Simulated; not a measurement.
# Se4GaInAg, PBE: a self-consistent calculation at fixed positions

Program: an electronic-structure code (development build), plane waves with its own PAW datasets. The cell is a known structure type with other elements put in, at an estimated volume. It was generated, and needn't be a real material.

## Input

Lengths are in Å, energies in eV and positions fractional. Keys for the starting density, mixing and convergence are left out.

```yaml
crystal:
  lattice:
    - [3.983585, 0.0, 0.0]
    - [-1.991792, 3.449886, 0.0]
    - [0.0, 0.0, 12.947922]
  atoms:
    - { symbol: Se, position: [0.0, 0.0, 0.342] }
    - { symbol: Se, position: [0.3333, 0.6667, 0.102] }
    - { symbol: Ga, position: [0.3333, 0.6667, 0.286] }
    - { symbol: In, position: [0.3333, 0.6667, 0.804] }
    - { symbol: Ag, position: [0.0, 0.0, 0.537] }
    - { symbol: Se, position: [0.6667, 0.3333, 0.923] }
    - { symbol: Se, position: [0.3333, 0.6667, 0.611] }
kpoints:
  mp_grid: { grid: [5, 5, 2], shift: [0.0, 0.0, 0.5] }
magnetization:
  spin_polarized: false
scf:
  occupations: { method: fermi_dirac, width: 0.0196 }
  lower_state_search: "off"
hamiltonian:
  pseudopotentials: { kind: paw }
  xc: pbe
basis:
  ecutwfc: 420
```

## Result

- Free energy: -38848.7066 eV per cell, -5549.8152 eV per atom (its zero depends on the PAW datasets)
- Energy extrapolated to zero smearing: -38848.7022 eV per cell
- Valence electrons: 109
- k-points at the start of the run: 15
- Spin: not polarised

Electrons near each atom are the smooth valence density's integral over a sphere (radii in Å: Se 1.40, Ga 1.40, In 1.40, Ag 1.40). The spheres may overlap, only waves up to 11 Å⁻¹ are summed, and the values aren't ionic charges.

| Atom | Electrons |
|---|---|
| Se 1 | 15.19 |
| Se 2 | 14.75 |
| Ga 3 | 12.15 |
| In 4 | 11.42 |
| Ag 5 | 18.26 |
| Se 6 | 14.85 |
| Se 7 | 15.19 |

Long-wave Fourier components of the smooth valence density, as its integral over the cell times exp(-iG·r), in electrons:

| h k l | d, Å | Re | Im |
|---|---|---|---|
| 0 0 1 | 12.948 | -10.8 | -1.37 |
| 0 0 2 | 6.474 | 5.26 | 1.25 |
| 0 0 3 | 4.316 | 2.89 | 23.0 |
| 0 1 0 | 3.450 | -1.05 | 25.8 |
| 1 0 0 | 3.450 | -1.05 | -25.8 |
| 1 -1 0 | 3.450 | -1.08 | 25.8 |
| 0 1 1 | 3.334 | -19.5 | -16.9 |
| 0 1 -1 | 3.334 | -30.7 | 0.80 |
| 1 0 1 | 3.334 | -30.7 | -0.80 |
| 1 0 -1 | 3.334 | -19.5 | 16.9 |
| 1 -1 1 | 3.334 | -19.5 | -16.9 |
| 1 -1 -1 | 3.334 | -30.7 | 0.81 |
| 0 0 4 | 3.237 | -16.8 | -33.6 |
| 0 1 2 | 3.045 | 27.1 | -7.19 |

This state isn't known to be the ground state.
